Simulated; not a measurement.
# Ba2I2F2, PBE: a self-consistent calculation at fixed positions

Program: an electronic-structure code (development build), plane waves with its own PAW datasets. The cell matches entry 9011175 of the Crystallography Open Database, at 1.037 times its volume per atom.

## Input

Lengths are in Å, energies in eV and positions fractional. Keys for the starting density, mixing and convergence are left out.

```yaml
crystal:
  lattice:
    - [4.711144, 0.0, 0.0]
    - [0.0, 4.711144, 0.0]
    - [0.0, 0.0, 8.059761]
  atoms:
    - { symbol: Ba, position: [0.25, 0.25, 0.1704] }
    - { symbol: Ba, position: [0.75, 0.75, 0.8296] }
    - { symbol: I, position: [0.25, 0.25, 0.6522] }
    - { symbol: I, position: [0.75, 0.75, 0.3478] }
    - { symbol: F, position: [0.75, 0.25, 0.0] }
    - { symbol: F, position: [0.25, 0.75, 0.0] }
kpoints:
  mp_grid: { grid: [4, 4, 3], shift: [0.0, 0.0, 0.5] }
magnetization:
  spin_polarized: false
scf:
  occupations: { method: fermi_dirac }
  lower_state_search: "off"
hamiltonian:
  pseudopotentials: { kind: paw }
  xc: pbe
basis:
  ecutwfc: 420
```

## Result

- Free energy: -28553.4605 eV per cell, -4758.9101 eV per atom (its zero depends on the PAW datasets)
- Energy extrapolated to zero smearing: -28553.4605 eV per cell
- Valence electrons: 68
- k-points at the start of the run: 12
- Spin: not polarised

Electrons near each atom are the smooth valence density's integral over a sphere (radii in Å: Ba 1.40, I 1.40, F 0.96). The spheres may overlap, only waves up to 11 Å⁻¹ are summed, and the values aren't ionic charges.

| Atom | Electrons |
|---|---|
| Ba 1 | 7.32 |
| Ba 2 | 7.32 |
| I 3 | 15.14 |
| I 4 | 15.14 |
| F 5 | 6.68 |
| F 6 | 6.68 |

Long-wave Fourier components of the smooth valence density, as its integral over the cell times exp(-iG·r), in electrons:

| h k l | d, Å | Re | Im |
|---|---|---|---|
| 0 0 1 | 8.060 | 3.48 | 0.00 |
| 0 1 1 | 4.067 | 11.4 | 0.00 |
| 0 1 -1 | 4.067 | -11.4 | 0.00 |
| 1 0 1 | 4.067 | 11.4 | 0.00 |
| 1 0 -1 | 4.067 | -11.4 | 0.00 |
| 0 0 2 | 4.030 | -1.62 | 0.00 |
| 1 1 0 | 3.331 | -18.6 | 0.00 |
| 1 -1 0 | 3.331 | 18.6 | 0.00 |
| 1 1 1 | 3.079 | 19.7 | 0.00 |
| 1 1 -1 | 3.079 | 19.7 | 0.00 |
| 1 -1 1 | 3.079 | -19.7 | 0.00 |
| 1 -1 -1 | 3.079 | -19.7 | 0.00 |
| 0 1 2 | 3.062 | -25.4 | 0.00 |
| 0 1 -2 | 3.062 | 25.4 | 0.00 |

This state isn't known to be the ground state.
